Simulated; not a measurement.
# C6Mo4Ho4, r2SCAN: a self-consistent calculation at fixed positions

Program: an electronic-structure code (development build), plane waves with its own PAW datasets. The cell is strained, with displaced atoms. It was generated, and needn't be a real material.

## Input

Lengths are in Å, energies in eV and positions fractional. Keys for the starting density, mixing and convergence are left out.

```yaml
crystal:
  lattice:
    - [-2.096889, 3.298682, 5.274493]
    - [5.803966, -1.616392, -0.036229]
    - [2.114883, 3.229838, -5.223941]
  atoms:
    - { symbol: C, position: [0.011031, 0.503971, 0.727449] }
    - { symbol: C, position: [0.495011, 0.490593, 0.238031] }
    - { symbol: C, position: [0.49885, 0.487256, 0.771445] }
    - { symbol: C, position: [0.987586, 0.496329, 0.269116] }
    - { symbol: C, position: [0.005719, 0.992251, 0.005725] }
    - { symbol: C, position: [0.500216, 0.005507, 0.520341] }
    - { symbol: Mo, position: [0.240897, 0.296576, 0.914924], spin: 2.0 }
    - { symbol: Mo, position: [0.73641, 0.296348, 0.405793], spin: 2.0 }
    - { symbol: Mo, position: [0.256661, 0.695026, 0.580335], spin: 2.0 }
    - { symbol: Mo, position: [0.742619, 0.685407, 0.07059], spin: 2.0 }
    - { symbol: Ho, position: [0.281825, 0.766446, 0.122062], spin: 4.0 }
    - { symbol: Ho, position: [0.766248, 0.773335, 0.615011], spin: 4.0 }
    - { symbol: Ho, position: [0.218928, 0.219306, 0.381449], spin: 4.0 }
    - { symbol: Ho, position: [0.722082, 0.217716, 0.882549], spin: 4.0 }
kpoints:
  mp_grid: { grid: [4, 4, 3], shift: [0.5, 0.0, 0.0] }
magnetization:
  spin_polarized: true
scf:
  occupations: { method: fermi_dirac }
hamiltonian:
  pseudopotentials: { kind: paw }
  xc: r2scan
basis:
  ecutwfc: 500
```

## Result

- Free energy: -66713.5946 eV per cell, -4765.2568 eV per atom (its zero depends on the PAW datasets)
- Energy extrapolated to zero smearing: -66713.4998 eV per cell
- Valence electrons: 164
- k-points at the start of the run: 24
- Spin: collinear
- Total spin moment of the cell: about 16.1 μB

Electrons near each atom are the smooth valence density's integral over a sphere (radii in Å: C 1.06, Mo 1.40, Ho 1.40). The spheres may overlap, only waves up to 11 Å⁻¹ are summed, and the values aren't ionic charges. The spin moments are the program's own, from other spheres that don't overlap.

| Atom | Electrons | Spin moment, μB |
|---|---|---|
| C 1 | 3.96 | -0.01 |
| C 2 | 4.01 | -0.01 |
| C 3 | 4.07 | -0.01 |
| C 4 | 4.04 | -0.01 |
| C 5 | 3.99 | -0.02 |
| C 6 | 4.05 | -0.01 |
| Mo 7 | 13.12 | -0.02 |
| Mo 8 | 13.09 | -0.03 |
| Mo 9 | 13.20 | -0.02 |
| Mo 10 | 13.18 | -0.02 |
| Ho 11 | 19.01 | 3.96 |
| Ho 12 | 19.03 | 3.96 |
| Ho 13 | 19.06 | 3.95 |
| Ho 14 | 19.05 | 3.95 |

Long-wave Fourier components of the smooth valence density, as the integral over the cell of the density times exp(-iG·r), in electrons:

| h k l | d, Å | Re | Im |
|---|---|---|---|
| 0 0 1 | 5.617 | 0.08 | -0.32 |
| 0 1 0 | 5.382 | -10.3 | -0.67 |
| 1 0 -1 | 5.240 | 22.4 | 1.31 |
| 1 0 0 | 5.167 | -2.71 | 0.08 |
| 1 -1 0 | 4.880 | 0.29 | 2.22 |
| 1 -1 -1 | 4.753 | 0.26 | -0.85 |
| 0 1 -1 | 3.987 | -0.28 | -1.47 |
| 0 1 1 | 3.793 | -1.55 | 0.52 |
| 2 -1 -1 | 3.263 | 2.38 | 1.10 |
| 1 1 -1 | 3.201 | 35.6 | 2.49 |
| 1 0 -2 | 3.182 | 0.75 | -0.69 |
| 1 0 1 | 3.133 | -22.7 | 0.24 |
| 1 1 0 | 3.132 | 0.34 | -1.18 |
| 1 -1 1 | 3.114 | -13.9 | 0.98 |

This state isn't known to be the ground state. An open f shell has many self-consistent states, and a run often ends in a higher one.
